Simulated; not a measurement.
# PdO2Cd2, r2SCAN: a self-consistent calculation at fixed positions

Program: an electronic-structure code (development build), plane waves with its own PAW datasets. The cell is a known structure type with other elements put in, at an estimated volume. It was generated, and needn't be a real material.

## Input

Lengths are in Å, energies in eV and positions fractional. Keys for the starting density, mixing and convergence are left out.

```yaml
crystal:
  lattice:
    - [0.0, 3.09263, 0.0]
    - [4.68334, 0.0, 0.0]
    - [2.34167, 1.546315, -5.088018]
  atoms:
    - { symbol: Pd, position: [0.0, 0.0, 0.0] }
    - { symbol: O, position: [0.3627, 0.8627, 0.2746] }
    - { symbol: O, position: [0.6373, 0.1373, 0.7254] }
    - { symbol: Cd, position: [0.35758, 0.35758, 0.28484] }
    - { symbol: Cd, position: [0.64242, 0.64242, 0.71516] }
kpoints:
  mp_grid: { grid: [6, 4, 4], shift: [0.0, 0.0, 0.5] }
magnetization:
  spin_polarized: false
scf:
  occupations: { method: fermi_dirac }
  lower_state_search: "off"
hamiltonian:
  pseudopotentials: { kind: paw }
  xc: r2scan
basis:
  ecutwfc: 500
```

## Result

- Free energy: -24656.4197 eV per cell, -4931.2839 eV per atom (its zero depends on the PAW datasets)
- Energy extrapolated to zero smearing: -24656.3952 eV per cell
- Valence electrons: 70
- k-points at the start of the run: 32
- Spin: not polarised

Electrons near each atom are the smooth valence density's integral over a sphere (radii in Å: Pd 1.40, O 0.95, Cd 1.40). The spheres may overlap, only waves up to 11 Å⁻¹ are summed, and the values aren't ionic charges.

| Atom | Electrons |
|---|---|
| Pd 1 | 17.47 |
| O 2 | 5.62 |
| O 3 | 5.62 |
| Cd 4 | 18.63 |
| Cd 5 | 18.63 |

Long-wave Fourier components of the smooth valence density, as its integral over the cell times exp(-iG·r), in electrons:

| h k l | d, Å | Re | Im |
|---|---|---|---|
| 0 0 1 | 5.088 | 6.20 | 0.00 |
| 0 1 0 | 4.254 | 0.83 | 0.00 |
| 0 1 1 | 4.254 | 0.83 | 0.00 |
| 1 0 0 | 2.959 | -10.9 | 0.00 |
| 1 0 1 | 2.959 | -10.9 | 0.00 |
| 0 1 2 | 2.747 | 26.2 | 0.00 |
| 0 1 -1 | 2.747 | 26.2 | 0.00 |
| 1 1 1 | 2.581 | 26.3 | 0.00 |
| 1 -1 0 | 2.581 | 26.3 | 0.00 |
| 0 0 2 | 2.544 | -18.9 | 0.00 |
| 0 2 1 | 2.342 | 38.3 | 0.00 |
| 1 1 0 | 2.302 | 5.45 | 0.00 |
| 1 -1 -1 | 2.302 | 5.45 | 0.00 |
| 1 1 2 | 2.302 | 5.45 | 0.00 |

This state isn't known to be the ground state.
